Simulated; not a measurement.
# B4Pb4, a composed functional: a self-consistent calculation at fixed positions

Program: an electronic-structure code (development build), plane waves with its own PAW datasets. The cell is a known structure type with other elements put in, at an estimated volume. It was generated, and needn't be a real material.

## Input

Lengths are in Å, energies in eV and positions fractional. Keys for the starting density, mixing and convergence are left out.

```yaml
crystal:
  lattice:
    - [6.147271, 0.0, 0.0]
    - [0.0, 3.710819, 0.0]
    - [0.0, 0.0, 6.73395]
  atoms:
    - { symbol: B, position: [0.177, 0.25, 0.5722] }
    - { symbol: B, position: [0.323, 0.75, 0.0722] }
    - { symbol: B, position: [0.677, 0.25, 0.9278] }
    - { symbol: B, position: [0.823, 0.75, 0.4278] }
    - { symbol: Pb, position: [0.0043, 0.25, 0.1906] }
    - { symbol: Pb, position: [0.4957, 0.75, 0.6906] }
    - { symbol: Pb, position: [0.5043, 0.25, 0.3094] }
    - { symbol: Pb, position: [0.9957, 0.75, 0.8094] }
kpoints:
  mp_grid: { grid: [3, 5, 3], shift: [0.0, 0.5, 0.5] }
magnetization:
  spin_polarized: false
scf:
  occupations: { method: fermi_dirac }
  lower_state_search: "off"
hamiltonian:
  pseudopotentials: { kind: paw }
  xc: { exchange: slater, correlation: pbe }
basis:
  ecutwfc: 420
```

## Result

- Free energy: -46592.9272 eV per cell, -5824.1159 eV per atom (its zero depends on the PAW datasets)
- Energy extrapolated to zero smearing: -46592.8733 eV per cell
- Valence electrons: 68
- k-points at the start of the run: 12
- Spin: not polarised

Electrons near each atom are the smooth valence density's integral over a sphere (radii in Å: B 1.15, Pb 1.40). The spheres may overlap, only waves up to 11 Å⁻¹ are summed, and the values aren't ionic charges.

| Atom | Electrons |
|---|---|
| B 1 | 2.18 |
| B 2 | 2.18 |
| B 3 | 2.18 |
| B 4 | 2.18 |
| Pb 5 | 12.07 |
| Pb 6 | 12.07 |
| Pb 7 | 12.07 |
| Pb 8 | 12.07 |

Long-wave Fourier components of the smooth valence density, as its integral over the cell times exp(-iG·r), in electrons:

| h k l | d, Å | Re | Im |
|---|---|---|---|
| 1 0 1 | 4.540 | 11.7 | 0.00 |
| 1 0 -1 | 4.540 | 11.7 | 0.00 |
| 0 0 2 | 3.367 | -20.7 | 0.00 |
| 0 1 1 | 3.250 | -27.5 | 0.00 |
| 0 1 -1 | 3.250 | 27.5 | 0.00 |
| 2 0 0 | 3.074 | 27.3 | 0.00 |
| 1 0 2 | 2.953 | -3.82 | 0.00 |
| 1 0 -2 | 2.953 | 3.82 | 0.00 |
| 1 1 1 | 2.873 | 3.30 | 0.00 |
| 1 1 -1 | 2.873 | 3.30 | 0.00 |
| 1 -1 1 | 2.873 | -3.30 | 0.00 |
| 1 -1 -1 | 2.873 | -3.30 | 0.00 |
| 2 0 1 | 2.796 | 0.07 | 0.00 |
| 2 0 -1 | 2.796 | -0.07 | 0.00 |

This state isn't known to be the ground state.
